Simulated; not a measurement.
# B2Fe2O6, PBE +U: a self-consistent calculation at fixed positions

Program: an electronic-structure code (development build), plane waves with its own PAW datasets. The cell matches entry 1511131 of the Crystallography Open Database, at 1.003 times its volume per atom.

## Input

Lengths are in Å, energies in eV and positions fractional. Keys for the starting density, mixing and convergence are left out.

```yaml
crystal:
  lattice:
    - [2.31558875, 1.33690462, 4.83640694]
    - [-2.31558875, 1.33690462, 4.83640694]
    - [0.0, -2.67380923, 4.83640694]
  atoms:
    - { symbol: B, position: [0.25, 0.25, 0.25] }
    - { symbol: B, position: [0.75, 0.75, 0.75] }
    - { symbol: Fe, position: [0.0, 0.0, 0.0] }
    - { symbol: Fe, position: [0.5, 0.5, 0.5] }
    - { symbol: O, position: [0.5481, 0.9519, 0.25] }
    - { symbol: O, position: [0.25, 0.5481, 0.9519] }
    - { symbol: O, position: [0.9519, 0.25, 0.5481] }
    - { symbol: O, position: [0.4519, 0.0481, 0.75] }
    - { symbol: O, position: [0.75, 0.4519, 0.0481] }
    - { symbol: O, position: [0.0481, 0.75, 0.4519] }
kpoints:
  mp_grid: { grid: [5, 5, 5], shift: [0.5, 0.5, 0.5] }
magnetization:
  spin_polarized: true
scf:
  occupations: { method: methfessel_paxton, width: 0.0118 }
hamiltonian:
  pseudopotentials: { kind: paw }
  xc: pbe
  hubbard: { projectors: atomic, sites: [{ species: Fe, l: d, u_eff: 2.23 }] }
total_charge: 2
basis:
  ecutwfc: 420
```

## Result

- Free energy: -12694.4903 eV per cell, -1269.4490 eV per atom (its zero depends on the PAW datasets)
- Energy extrapolated to zero smearing: -12694.4903 eV per cell
- Valence electrons: 72
- k-points at the start of the run: 63 (the crystal's symmetry wasn't imposed)
- Spin: collinear
- Total spin moment of the cell: about -8.0 μB

Electrons near each atom are the smooth valence density's integral over a sphere (radii in Å: B 1.15, Fe 1.40, O 0.95). The spheres may overlap, only waves up to 11 Å⁻¹ are summed, and the values aren't ionic charges. The spin moments are the program's own, from other spheres that don't overlap.

| Atom | Electrons | Spin moment, μB |
|---|---|---|
| B 1 | 5.13 | -0.01 |
| B 2 | 5.13 | -0.01 |
| Fe 3 | 15.35 | -3.66 |
| Fe 4 | 15.35 | -3.66 |
| O 5 | 5.75 | 0.00 |
| O 6 | 5.75 | 0.00 |
| O 7 | 5.75 | 0.00 |
| O 8 | 5.75 | 0.00 |
| O 9 | 5.75 | 0.00 |
| O 10 | 5.75 | 0.00 |

Long-wave Fourier components of the smooth valence density, as its integral over the cell times exp(-iG·r), in electrons:

| h k l | d, Å | Re | Im |
|---|---|---|---|
| 0 1 1 | 3.510 | 17.1 | 0.00 |
| 1 0 1 | 3.510 | 17.1 | 0.00 |
| 1 1 0 | 3.510 | 17.1 | 0.00 |
| 1 2 1 | 2.690 | 25.9 | 0.00 |
| 2 1 1 | 2.690 | 25.9 | 0.00 |
| 1 1 2 | 2.690 | 25.9 | 0.00 |
| 2 2 2 | 2.418 | -4.75 | 0.00 |
| 1 -1 0 | 2.316 | 9.93 | 0.00 |
| 0 1 -1 | 2.316 | 9.93 | 0.00 |
| 1 0 -1 | 2.316 | 9.93 | 0.00 |
| 0 2 1 | 2.088 | 15.8 | 0.00 |
| 2 0 1 | 2.088 | -15.8 | 0.00 |
| 1 2 0 | 2.088 | -15.8 | 0.00 |
| 2 1 0 | 2.088 | 15.8 | 0.00 |

This state isn't known to be the ground state.
